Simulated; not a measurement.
# In2Tl2, PBE with spin-orbit coupling: a self-consistent calculation at fixed positions

Program: an electronic-structure code (development build), plane waves with its own PAW datasets. The cell is a known structure type with other elements put in, then strained and with its atoms displaced. It was generated, and needn't be a real material.

## Input

Lengths are in Å, energies in eV and positions fractional. Keys for the starting density, mixing and convergence are left out.

```yaml
crystal:
  lattice:
    - [4.023294, -0.043498, 0.026958]
    - [-2.049317, 3.51815, -0.071133]
    - [0.04344, -0.107274, 6.588305]
  atoms:
    - { symbol: In, position: [0.334006, 0.657562, 0.005523] }
    - { symbol: In, position: [0.666851, 0.339336, 0.498644] }
    - { symbol: Tl, position: [0.324205, 0.647306, 0.370925] }
    - { symbol: Tl, position: [0.676904, 0.346693, 0.874315] }
kpoints:
  mp_grid: { grid: [5, 5, 3], shift: [0.0, 0.5, 0.5] }
magnetization:
  noncollinear: true
  spin_orbit: true
scf:
  occupations: { method: fermi_dirac }
hamiltonian:
  pseudopotentials: { kind: paw_fr }
  xc: pbe
basis:
  ecutwfc: 420
```

## Result

- Free energy: -34152.4808 eV per cell, -8538.1202 eV per atom (its zero depends on the PAW datasets)
- Energy extrapolated to zero smearing: -34152.4550 eV per cell
- Valence electrons: 52
- k-points at the start of the run: 38
- Spin: spinor wavefunctions, with every site's spin moment under 0.01 μB

Electrons near each atom are the smooth valence density's integral over a sphere (radii in Å: In 1.40, Tl 1.40). The spheres may overlap, only waves up to 11 Å⁻¹ are summed, and the values aren't ionic charges.

| Atom | Electrons |
|---|---|
| In 1 | 12.09 |
| In 2 | 12.05 |
| Tl 3 | 11.92 |
| Tl 4 | 11.88 |

Long-wave Fourier components of the smooth valence density, as its integral over the cell times exp(-iG·r), in electrons:

| h k l | d, Å | Re | Im |
|---|---|---|---|
| 0 0 1 | 6.585 | 0.16 | -0.66 |
| 1 -1 0 | 3.519 | -15.2 | 0.27 |
| 0 1 0 | 3.494 | -18.6 | -0.26 |
| 1 0 0 | 3.455 | -15.5 | 0.04 |
| 0 0 2 | 3.293 | 15.8 | 14.7 |
| 1 -1 1 | 3.140 | 9.29 | 5.01 |
| 0 1 -1 | 3.129 | -8.59 | 4.61 |
| 1 -1 -1 | 3.068 | -9.21 | 4.96 |
| 1 0 -1 | 3.066 | 9.17 | -4.74 |
| 1 0 1 | 3.053 | -9.23 | -4.24 |
| 0 1 1 | 3.046 | 8.27 | 5.34 |
| 1 -1 2 | 2.438 | -5.06 | -4.86 |
| 0 1 -2 | 2.436 | -6.98 | 5.71 |
| 1 0 -2 | 2.390 | -5.36 | 4.60 |

This state isn't known to be the ground state.
